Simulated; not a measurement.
# Ba2YO6H, B3LYP5: a self-consistent calculation at fixed positions

Program: an electronic-structure code (development build), plane waves with its own PAW datasets. The cell is a known structure type with other elements put in, at an estimated volume. It was generated, and needn't be a real material.

## Input

Lengths are in Å, energies in eV and positions fractional. Keys for the starting density, mixing and convergence are left out.

```yaml
crystal:
  lattice:
    - [0.0, 4.044903, 4.044903]
    - [4.044903, 0.0, 4.044903]
    - [4.044903, 4.044903, 0.0]
  atoms:
    - { symbol: Ba, position: [0.25, 0.25, 0.25] }
    - { symbol: Ba, position: [0.75, 0.75, 0.75] }
    - { symbol: "Y", position: [0.5, 0.5, 0.5] }
    - { symbol: O, position: [0.75, 0.25, 0.25] }
    - { symbol: O, position: [0.25, 0.75, 0.25] }
    - { symbol: O, position: [0.25, 0.75, 0.75] }
    - { symbol: O, position: [0.75, 0.25, 0.75] }
    - { symbol: O, position: [0.25, 0.25, 0.75] }
    - { symbol: O, position: [0.75, 0.75, 0.25] }
    - { symbol: H, position: [0.0, 0.0, 0.0] }
kpoints:
  mp_grid: { grid: [2, 2, 2], shift: [0, 0, 0] }
magnetization:
  spin_polarized: false
scf:
  occupations: { method: fermi_dirac }
hamiltonian:
  pseudopotentials: { kind: paw }
  xc: b3lyp5
basis:
  ecutwfc: 420
```

## Result

The hybrid ran on the mesh above. Its free energy and density were then corrected to a 4×4×4 mesh, by adding the change that a BLYP run showed between the two meshes.

- Free energy: -19197.6224 eV per cell, -1919.7622 eV per atom (its zero depends on the PAW datasets)
- Valence electrons: 68
- k-points at the start of the run: 3
- Spin: not polarised

Electrons near each atom are the smooth valence density's integral over a sphere (radii in Å: Ba 1.40, Y 1.40, O 0.95, H 0.66). The spheres may overlap, only waves up to 11 Å⁻¹ are summed, and the values aren't ionic charges.

| Atom | Electrons |
|---|---|
| Ba 1 | 7.40 |
| Ba 2 | 7.40 |
| Y 3 | 10.09 |
| O 4 | 5.56 |
| O 5 | 5.56 |
| O 6 | 5.56 |
| O 7 | 5.56 |
| O 8 | 5.56 |
| O 9 | 5.56 |
| H 10 | 0.31 |

Long-wave Fourier components of the smooth valence density, as its integral over the cell times exp(-iG·r), in electrons:

| h k l | d, Å | Re | Im |
|---|---|---|---|
| 0 0 1 | 4.671 | -7.05 | 0.00 |
| 0 1 0 | 4.671 | -7.05 | 0.00 |
| 1 0 0 | 4.671 | -7.05 | 0.00 |
| 1 1 1 | 4.671 | -7.05 | 0.00 |
| 0 1 1 | 4.045 | 7.25 | 0.00 |
| 1 0 1 | 4.045 | 7.25 | 0.00 |
| 1 1 0 | 4.045 | 7.25 | 0.00 |
| 0 1 -1 | 2.860 | 2.92 | 0.00 |
| 1 0 -1 | 2.860 | 2.92 | 0.00 |
| 1 1 2 | 2.860 | 2.92 | 0.00 |
| 1 2 1 | 2.860 | 2.92 | 0.00 |
| 1 -1 0 | 2.860 | 2.92 | 0.00 |
| 2 1 1 | 2.860 | 2.92 | 0.00 |
| 0 1 2 | 2.439 | -3.75 | 0.00 |

This state isn't known to be the ground state.
